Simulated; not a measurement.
# RbCuO3, CAM-B3LYP: a self-consistent calculation at fixed positions

Program: an electronic-structure code (development build), plane waves with its own PAW datasets. The cell is a known structure type with other elements put in, at an estimated volume. It was generated, and needn't be a real material.

## Input

Lengths are in Å, energies in eV and positions fractional. Keys for the starting density, mixing and convergence are left out.

```yaml
crystal:
  lattice:
    - [-3.9054354, 0.0, 0.0]
    - [0.0, -2.8483659, 2.86873645]
    - [0.0, 2.8483659, 2.86873645]
  atoms:
    - { symbol: Rb, position: [0.0, 0.0, 0.0] }
    - { symbol: Cu, position: [0.5, 0.5206, 0.5206], spin: 1.0 }
    - { symbol: O, position: [0.0, 0.4644, 0.4644] }
    - { symbol: O, position: [0.5, 0.9632, 0.4906] }
    - { symbol: O, position: [0.5, 0.4906, 0.9632] }
kpoints:
  mp_grid: { grid: [5, 5, 5], shift: [0, 0, 0] }
magnetization:
  spin_polarized: true
scf:
  occupations: { method: fermi_dirac }
hamiltonian:
  pseudopotentials: { kind: paw }
  xc: cam_b3lyp
basis:
  ecutwfc: 420
```

## Result

- Free energy: -11615.7913 eV per cell, -2323.1583 eV per atom (its zero depends on the PAW datasets)
- Energy extrapolated to zero smearing: -11615.7913 eV per cell
- Valence electrons: 46
- k-points at the start of the run: 27
- Spin: collinear
- Total spin moment of the cell: about 4.0 μB

Electrons near each atom are the smooth valence density's integral over a sphere (radii in Å: Rb 1.40, Cu 1.40, O 0.95). The spheres may overlap, only waves up to 11 Å⁻¹ are summed, and the values aren't ionic charges. The spin moments are the program's own, from other spheres that don't overlap.

| Atom | Electrons | Spin moment, μB |
|---|---|---|
| Rb 1 | 7.53 | 0.02 |
| Cu 2 | 19.46 | 1.03 |
| O 3 | 5.56 | 0.70 |
| O 4 | 5.48 | 0.92 |
| O 5 | 5.48 | 0.92 |

Long-wave Fourier components of the smooth valence density, as its integral over the cell times exp(-iG·r), in electrons:

| h k l | d, Å | Re | Im |
|---|---|---|---|
| 0 0 1 | 4.043 | -15.2 | 1.79 |
| 0 1 0 | 4.043 | -15.2 | 1.79 |
| 1 0 0 | 3.905 | -15.2 | 0.00 |
| 0 1 1 | 2.869 | 13.4 | -4.15 |
| 0 1 -1 | 2.848 | 13.9 | 0.00 |
| 1 0 1 | 2.809 | 13.5 | -3.51 |
| 1 0 -1 | 2.809 | 13.5 | 3.51 |
| 1 1 0 | 2.809 | 13.5 | -3.51 |
| 1 -1 0 | 2.809 | 13.5 | 3.51 |
| 1 1 1 | 2.312 | 0.63 | 6.88 |
| 1 -1 -1 | 2.312 | 0.63 | -6.88 |
| 1 1 -1 | 2.301 | 0.66 | 0.00 |
| 1 -1 1 | 2.301 | 0.66 | 0.00 |
| 0 0 2 | 2.021 | 21.1 | 0.02 |

This state isn't known to be the ground state.
